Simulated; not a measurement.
# O6Sn2Cu2, r2SCAN: a self-consistent calculation at fixed positions

Program: an electronic-structure code (development build), plane waves with its own PAW datasets. The cell is a known structure type with other elements put in, then strained and with its atoms displaced. It was generated, and needn't be a real material.

## Input

Lengths are in Å, energies in eV and positions fractional. Keys for the starting density, mixing and convergence are left out.

```yaml
crystal:
  lattice:
    - [4.936073, 0.035445, -0.044978]
    - [0.062445, 8.858901, 0.090066]
    - [-0.027579, 0.031347, 3.058065]
  atoms:
    - { symbol: O, position: [0.277666, 0.080036, 0.502093] }
    - { symbol: O, position: [0.709556, 0.914741, 0.520685] }
    - { symbol: O, position: [0.284895, 0.410063, 0.506759] }
    - { symbol: O, position: [0.715502, 0.580933, 0.510291] }
    - { symbol: Sn, position: [0.072913, 0.252876, 0.502361] }
    - { symbol: Sn, position: [0.918274, 0.751606, 0.500142] }
    - { symbol: O, position: [0.86252, 0.25131, 0.991696] }
    - { symbol: O, position: [0.140755, 0.749753, 0.030627] }
    - { symbol: Cu, position: [0.503446, 0.002177, 0.989479] }
    - { symbol: Cu, position: [0.494072, 0.496875, 0.020103] }
kpoints:
  mp_grid: { grid: [4, 2, 6], shift: [0.5, 0.0, 0.5] }
magnetization:
  spin_polarized: false
scf:
  occupations: { method: fermi_dirac, width: 0.057 }
  lower_state_search: "off"
hamiltonian:
  pseudopotentials: { kind: paw }
  xc: r2scan
basis:
  ecutwfc: 500
```

## Result

- Free energy: -28743.7659 eV per cell, -2874.3766 eV per atom (its zero depends on the PAW datasets)
- Energy extrapolated to zero smearing: -28743.7307 eV per cell
- Valence electrons: 102
- k-points at the start of the run: 24
- Spin: not polarised

Electrons near each atom are the smooth valence density's integral over a sphere (radii in Å: O 0.95, Sn 1.40, Cu 1.40). The spheres may overlap, only waves up to 11 Å⁻¹ are summed, and the values aren't ionic charges.

| Atom | Electrons |
|---|---|
| O 1 | 5.80 |
| O 2 | 5.86 |
| O 3 | 5.87 |
| O 4 | 5.79 |
| Sn 5 | 13.95 |
| Sn 6 | 13.79 |
| O 7 | 5.90 |
| O 8 | 5.85 |
| Cu 9 | 18.72 |
| Cu 10 | 18.62 |

Long-wave Fourier components of the smooth valence density, as its integral over the cell times exp(-iG·r), in electrons:

| h k l | d, Å | Re | Im |
|---|---|---|---|
| 0 1 0 | 8.857 | -0.05 | -0.72 |
| 1 0 0 | 4.935 | -12.2 | 0.09 |
| 0 2 0 | 4.428 | 12.1 | 1.31 |
| 1 1 0 | 4.338 | -11.8 | 0.77 |
| 1 -1 0 | 4.285 | 11.6 | 0.72 |
| 1 2 0 | 3.320 | -53.3 | -0.57 |
| 1 -2 0 | 3.272 | -53.3 | -0.30 |
| 0 0 1 | 3.057 | 3.49 | -0.24 |
| 0 3 0 | 2.952 | 0.80 | -1.39 |
| 0 1 1 | 2.908 | 0.92 | 2.43 |
| 0 1 -1 | 2.872 | -0.84 | -3.31 |
| 1 0 -1 | 2.620 | -29.5 | -0.75 |
| 1 0 1 | 2.578 | -32.0 | -0.11 |
| 1 3 0 | 2.550 | -15.0 | 0.80 |

This state isn't known to be the ground state.
